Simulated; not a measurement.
# Cl6Ru2, PBE: a self-consistent calculation at fixed positions

Program: an electronic-structure code (development build), plane waves with its own PAW datasets. The cell matches entry 1539543 of the Crystallography Open Database, at 1.029 times its volume per atom.

## Input

Lengths are in Å, energies in eV and positions fractional. Keys for the starting density, mixing and convergence are left out.

```yaml
crystal:
  lattice:
    - [6.183596, 0.0, 0.0]
    - [-3.091798, 5.355155, 0.0]
    - [0.0, 0.0, 5.70708]
  atoms:
    - { symbol: Cl, position: [0.31, 0.0, 0.25] }
    - { symbol: Cl, position: [0.31, 0.31, 0.75] }
    - { symbol: Cl, position: [0.0, 0.31, 0.25] }
    - { symbol: Cl, position: [0.69, 0.0, 0.75] }
    - { symbol: Cl, position: [0.69, 0.69, 0.25] }
    - { symbol: Cl, position: [0.0, 0.69, 0.75] }
    - { symbol: Ru, position: [0.0, 0.0, 0.0] }
    - { symbol: Ru, position: [0.0, 0.0, 0.5] }
kpoints:
  mp_grid: { grid: [4, 4, 3], shift: [0.0, 0.0, 0.5] }
magnetization:
  spin_polarized: false
scf:
  occupations: { method: fermi_dirac, width: 0.0144 }
  lower_state_search: "off"
hamiltonian:
  pseudopotentials: { kind: paw }
  xc: pbe
basis:
  ecutwfc: 420
```

## Result

- Free energy: -18238.7526 eV per cell, -2279.8441 eV per atom (its zero depends on the PAW datasets)
- Energy extrapolated to zero smearing: -18238.7487 eV per cell
- Valence electrons: 74
- k-points at the start of the run: 8
- Spin: not polarised

Electrons near each atom are the smooth valence density's integral over a sphere (radii in Å: Cl 1.28, Ru 1.40). The spheres may overlap, only waves up to 11 Å⁻¹ are summed, and the values aren't ionic charges.

| Atom | Electrons |
|---|---|
| Cl 1 | 6.22 |
| Cl 2 | 6.22 |
| Cl 3 | 6.22 |
| Cl 4 | 6.22 |
| Cl 5 | 6.22 |
| Cl 6 | 6.22 |
| Ru 7 | 15.17 |
| Ru 8 | 15.17 |

Long-wave Fourier components of the smooth valence density, as the integral over the cell of the density times exp(-iG·r), in electrons:

| h k l | d, Å | Re | Im |
|---|---|---|---|
| 1 0 0 | 5.355 | 29.6 | 0.00 |
| 1 -1 0 | 5.355 | 29.6 | 0.00 |
| 0 1 0 | 5.355 | 29.6 | 0.00 |
| 2 -1 0 | 3.092 | 9.15 | 0.00 |
| 1 1 0 | 3.092 | 9.15 | 0.00 |
| 1 -2 0 | 3.092 | 9.15 | 0.00 |
| 0 0 2 | 2.853 | -1.16 | 0.00 |
| 1 1 1 | 2.719 | -15.0 | 0.00 |
| 1 1 -1 | 2.719 | 15.0 | 0.00 |
| 1 -2 1 | 2.719 | -15.0 | 0.00 |
| 1 -2 -1 | 2.719 | 15.0 | 0.00 |
| 2 -1 1 | 2.719 | 15.0 | 0.00 |
| 2 -1 -1 | 2.719 | -15.0 | 0.00 |
| 2 0 0 | 2.678 | 14.1 | 0.00 |

This state isn't known to be the ground state.
